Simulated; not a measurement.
# In2ZnTe4, HSE06: a self-consistent calculation at fixed positions

Program: an electronic-structure code (development build), plane waves with its own PAW datasets. The cell is strained, with displaced atoms. It was generated, and needn't be a real material.

## Input

Lengths are in Å, energies in eV and positions fractional. Keys for the starting density, mixing and convergence are left out.

```yaml
crystal:
  lattice:
    - [-0.003166, 6.121569, -0.001842]
    - [6.129115, -0.003166, -0.00786]
    - [3.070832, 3.061042, -6.119556]
  atoms:
    - { symbol: In, position: [0.489666, 0.467261, 0.0352] }
    - { symbol: In, position: [0.779049, 0.251677, 0.498301] }
    - { symbol: Zn, position: [0.995001, 0.081592, 0.009784] }
    - { symbol: Te, position: [0.36867, 0.346703, 0.759609] }
    - { symbol: Te, position: [0.627982, 0.163007, 0.258497] }
    - { symbol: Te, position: [0.90085, 0.837576, 0.763011] }
    - { symbol: Te, position: [0.120027, 0.628815, 0.263859] }
kpoints:
  mp_grid: { grid: [2, 2, 2], shift: [0, 0, 0] }
magnetization:
  spin_polarized: false
scf:
  occupations: { method: fermi_dirac }
hamiltonian:
  pseudopotentials: { kind: paw }
  xc: hse06
basis:
  ecutwfc: 420
```

## Result

The hybrid ran on the mesh above. Its free energy and density were then corrected to a 4×4×3 mesh, by adding the change that a PBE run showed between the two meshes.

- Free energy: -42460.5913 eV per cell, -6065.7988 eV per atom (its zero depends on the PAW datasets)
- Valence electrons: 102
- k-points at the start of the run: 8
- Spin: not polarised

Electrons near each atom are the smooth valence density's integral over a sphere (radii in Å: In 1.40, Zn 1.40, Te 1.40). The spheres may overlap, only waves up to 11 Å⁻¹ are summed, and the values aren't ionic charges.

| Atom | Electrons |
|---|---|
| In 1 | 11.71 |
| In 2 | 11.66 |
| Zn 3 | 11.33 |
| Te 4 | 14.29 |
| Te 5 | 14.49 |
| Te 6 | 14.13 |
| Te 7 | 14.25 |

Long-wave Fourier components of the smooth valence density, as its integral over the cell times exp(-iG·r), in electrons:

| h k l | d, Å | Re | Im |
|---|---|---|---|
| 0 0 1 | 6.115 | 10.5 | -3.13 |
| 0 1 1 | 5.485 | -3.43 | 6.76 |
| 1 0 1 | 5.475 | 0.66 | -7.42 |
| 0 1 0 | 5.474 | -4.30 | -19.1 |
| 1 0 0 | 5.473 | 4.08 | 8.49 |
| 1 -1 0 | 4.333 | 7.57 | -4.21 |
| 1 1 1 | 4.329 | 7.95 | -9.28 |
| 1 -1 -1 | 3.538 | 24.8 | -37.6 |
| 1 1 2 | 3.537 | 18.9 | -50.0 |
| 1 -1 1 | 3.533 | 30.1 | 41.1 |
| 1 1 0 | 3.530 | 24.2 | 38.6 |
| 0 1 2 | 3.398 | 0.71 | -10.9 |
| 1 0 2 | 3.394 | 1.40 | 12.5 |
| 1 0 -1 | 3.392 | -2.68 | -10.3 |

This state isn't known to be the ground state.
